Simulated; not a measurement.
# Cu4Te6Hf2, PBE +U: a self-consistent calculation at fixed positions

Program: an electronic-structure code (development build), plane waves with its own PAW datasets. The cell matches entry 1540222 of the Crystallography Open Database, at 0.998 times its volume per atom.

## Input

Lengths are in Å, energies in eV and positions fractional. Keys for the starting density, mixing and convergence are left out.

```yaml
crystal:
  lattice:
    - [0.0, 4.051245, 0.0]
    - [10.087139, -2.025622, 0.0]
    - [0.898799, 0.0, -7.154864]
  atoms:
    - { symbol: Cu, position: [0.95292, 0.90584, 0.15249] }
    - { symbol: Cu, position: [0.04708, 0.09416, 0.84751] }
    - { symbol: Te, position: [0.41779, 0.83558, 0.36739] }
    - { symbol: Te, position: [0.58221, 0.16442, 0.63261] }
    - { symbol: Te, position: [0.24833, 0.49666, 0.78522] }
    - { symbol: Te, position: [0.75167, 0.50334, 0.21478] }
    - { symbol: Cu, position: [0.28786, 0.57572, 0.42929] }
    - { symbol: Cu, position: [0.71214, 0.42428, 0.57071] }
    - { symbol: Te, position: [0.91672, 0.83344, 0.82037] }
    - { symbol: Te, position: [0.08328, 0.16656, 0.17963] }
    - { symbol: Hf, position: [0.35375, 0.7075, 0.05456] }
    - { symbol: Hf, position: [0.64625, 0.2925, 0.94544] }
kpoints:
  mp_grid: { grid: [5, 2, 3], shift: [0.0, 0.0, 0.0] }
magnetization:
  spin_polarized: false
scf:
  occupations: { method: fermi_dirac }
  lower_state_search: "off"
hamiltonian:
  pseudopotentials: { kind: paw }
  xc: pbe
  hubbard:
    projectors: all-electron-ortho-atomic
    sites: [{ species: Cu, l: d, u_eff: 3.6 }]
basis:
  ecutwfc: 420
```

## Result

- Free energy: -99827.3548 eV per cell, -8318.9462 eV per atom (its zero depends on the PAW datasets)
- Energy extrapolated to zero smearing: -99827.3393 eV per cell
- Valence electrons: 224
- k-points at the start of the run: 16
- Spin: not polarised

Electrons near each atom are the smooth valence density's integral over a sphere (radii in Å: Cu 1.40, Te 1.40, Hf 1.40). The spheres may overlap, only waves up to 11 Å⁻¹ are summed, and the values aren't ionic charges.

| Atom | Electrons |
|---|---|
| Cu 1 | 18.68 |
| Cu 2 | 18.68 |
| Te 3 | 14.26 |
| Te 4 | 14.26 |
| Te 5 | 14.24 |
| Te 6 | 14.24 |
| Cu 7 | 18.63 |
| Cu 8 | 18.63 |
| Te 9 | 14.25 |
| Te 10 | 14.25 |
| Hf 11 | 23.91 |
| Hf 12 | 23.91 |

Eigenvalues of the Hubbard occupation matrices (for one spin):

- Cu 1 3d: 0.97 0.97 0.99 0.99 0.99
- Cu 2 3d: 0.97 0.97 0.99 0.99 0.99
- Cu 7 3d: 0.97 0.98 0.99 0.99 0.99
- Cu 8 3d: 0.97 0.98 0.99 0.99 0.99

Long-wave Fourier components of the smooth valence density, as the integral over the cell of the density times exp(-iG·r), in electrons:

| h k l | d, Å | Re | Im |
|---|---|---|---|
| 0 1 0 | 10.008 | -14.8 | 0.00 |
| 0 0 1 | 7.155 | 32.3 | 0.00 |
| 0 1 1 | 6.197 | 58.8 | 0.00 |
| 0 1 -1 | 5.505 | -10.0 | 0.00 |
| 0 2 0 | 5.004 | -4.55 | 0.00 |
| 0 2 1 | 4.364 | -34.1 | 0.00 |
| 1 0 0 | 3.971 | -1.02 | 0.00 |
| 1 -1 0 | 3.971 | -1.02 | 0.00 |
| 0 2 -1 | 3.880 | -37.2 | 0.00 |
| 0 0 2 | 3.577 | 3.55 | 0.00 |
| 0 1 2 | 3.510 | -26.2 | 0.00 |
| 1 0 1 | 3.509 | 9.97 | 0.00 |
| 1 -1 -1 | 3.509 | 9.97 | 0.00 |
| 1 1 0 | 3.463 | 73.6 | 0.00 |

This state isn't known to be the ground state.
